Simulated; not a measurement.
# AuO2Eu2, a composed functional: a self-consistent calculation at fixed positions

Program: an electronic-structure code (development build), plane waves with its own PAW datasets. The cell is a known structure type with other elements put in, at an estimated volume. It was generated, and needn't be a real material.

## Input

Lengths are in Å, energies in eV and positions fractional. Keys for the starting density, mixing and convergence are left out.

```yaml
crystal:
  lattice:
    - [0.0, 3.845021, 0.0]
    - [3.845021, 0.0, 0.0]
    - [1.92251, 1.92251, -6.082921]
  atoms:
    - { symbol: Au, position: [0.0, 0.0, 0.0] }
    - { symbol: O, position: [0.25, 0.75, 0.5] }
    - { symbol: O, position: [0.75, 0.25, 0.5] }
    - { symbol: Eu, position: [0.33969, 0.33969, 0.32062] }
    - { symbol: Eu, position: [0.66031, 0.66031, 0.67938] }
kpoints:
  mp_grid: { grid: [5, 5, 3], shift: [0.5, 0.5, 0.0] }
magnetization:
  spin_polarized: false
scf:
  occupations: { method: fermi_dirac }
  lower_state_search: "off"
hamiltonian:
  pseudopotentials: { kind: paw }
  xc:
    exchange: { pbe: { weight: 1.0, kappa: 0.546, mu: 0.1213 } }
    correlation: lyp
basis:
  ecutwfc: 420
```

## Result

- Free energy: -31360.3742 eV per cell, -6272.0748 eV per atom (its zero depends on the PAW datasets)
- Energy extrapolated to zero smearing: -31359.6370 eV per cell
- Valence electrons: 65
- k-points at the start of the run: 24
- Spin: not polarised

Electrons near each atom are the smooth valence density's integral over a sphere (radii in Å: Au 1.40, O 0.95, Eu 1.40). The spheres may overlap, only waves up to 11 Å⁻¹ are summed, and the values aren't ionic charges.

| Atom | Electrons |
|---|---|
| Au 1 | 17.78 |
| O 2 | 5.75 |
| O 3 | 5.75 |
| Eu 4 | 15.01 |
| Eu 5 | 15.01 |

Long-wave Fourier components of the smooth valence density, as its integral over the cell times exp(-iG·r), in electrons:

| h k l | d, Å | Re | Im |
|---|---|---|---|
| 0 0 1 | 6.083 | -6.84 | 0.00 |
| 0 1 0 | 3.666 | 1.64 | 0.00 |
| 1 0 0 | 3.666 | 1.64 | 0.00 |
| 0 1 1 | 3.666 | 1.64 | 0.00 |
| 1 0 1 | 3.666 | 1.64 | 0.00 |
| 0 0 2 | 3.042 | 8.71 | 0.00 |
| 0 1 2 | 2.790 | 28.9 | 0.00 |
| 0 1 -1 | 2.790 | 28.9 | 0.00 |
| 1 0 2 | 2.790 | 28.9 | 0.00 |
| 1 0 -1 | 2.790 | 28.9 | 0.00 |
| 1 1 1 | 2.719 | 19.7 | 0.00 |
| 1 -1 0 | 2.719 | 19.7 | 0.00 |
| 1 1 0 | 2.482 | 10.6 | 0.00 |
| 1 1 2 | 2.482 | 10.6 | 0.00 |

This state isn't known to be the ground state.
